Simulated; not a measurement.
# Si2Pd2Th, r2SCAN: a self-consistent calculation at fixed positions

Program: an electronic-structure code (development build), plane waves with its own PAW datasets. The cell is a known structure type with other elements put in, then strained and with its atoms displaced. It was generated, and needn't be a real material.

## Input

Lengths are in Å, energies in eV and positions fractional. Keys for the starting density, mixing and convergence are left out.

```yaml
crystal:
  lattice:
    - [0.117955, 4.348573, -0.010729]
    - [4.24048, 0.117955, -0.046403]
    - [2.235111, 2.246187, -5.167712]
  atoms:
    - { symbol: Si, position: [0.405038, 0.371008, 0.212288] }
    - { symbol: Si, position: [0.680536, 0.67165, 0.703218] }
    - { symbol: Pd, position: [0.820203, 0.272578, 0.430333] }
    - { symbol: Pd, position: [0.20404, 0.654301, 0.610701] }
    - { symbol: Th, position: [0.068265, 0.978101, 0.035104] }
kpoints:
  mp_grid: { grid: [5, 5, 4], shift: [0.0, 0.0, 0.0] }
magnetization:
  spin_polarized: false
scf:
  occupations: { method: tetrahedron }
  lower_state_search: "off"
hamiltonian:
  pseudopotentials: { kind: paw }
  xc: r2scan
basis:
  ecutwfc: 500
```

## Result

- Free energy: -28497.1988 eV per cell, -5699.4398 eV per atom (its zero depends on the PAW datasets)
- Valence electrons: 56
- k-points at the start of the run: 51
- Spin: not polarised

Electrons near each atom are the smooth valence density's integral over a sphere (radii in Å: Si 1.40, Pd 1.40, Th 1.40). The spheres may overlap, only waves up to 11 Å⁻¹ are summed, and the values aren't ionic charges.

| Atom | Electrons |
|---|---|
| Si 1 | 3.50 |
| Si 2 | 3.91 |
| Pd 3 | 17.61 |
| Pd 4 | 17.65 |
| Th 5 | 8.52 |

Long-wave Fourier components of the smooth valence density, as its integral over the cell times exp(-iG·r), in electrons:

| h k l | d, Å | Re | Im |
|---|---|---|---|
| 0 0 1 | 5.138 | -18.2 | 1.56 |
| 1 0 1 | 4.007 | 7.34 | -4.80 |
| 1 0 0 | 3.995 | 13.0 | -2.65 |
| 0 1 1 | 3.946 | -2.56 | -1.46 |
| 0 1 0 | 3.886 | -6.24 | -1.19 |
| 1 1 1 | 3.119 | -17.9 | -2.93 |
| 1 -1 0 | 2.952 | -17.0 | 4.78 |
| 1 0 2 | 2.695 | -11.2 | 2.89 |
| 0 1 2 | 2.692 | 18.3 | -0.94 |
| 1 1 2 | 2.689 | 21.9 | -3.92 |
| 1 0 -1 | 2.684 | -13.2 | -2.15 |
| 1 1 0 | 2.644 | 17.6 | 1.72 |
| 0 1 -1 | 2.636 | 19.3 | 6.46 |
| 1 -1 -1 | 2.574 | 19.4 | -3.91 |

This state isn't known to be the ground state.
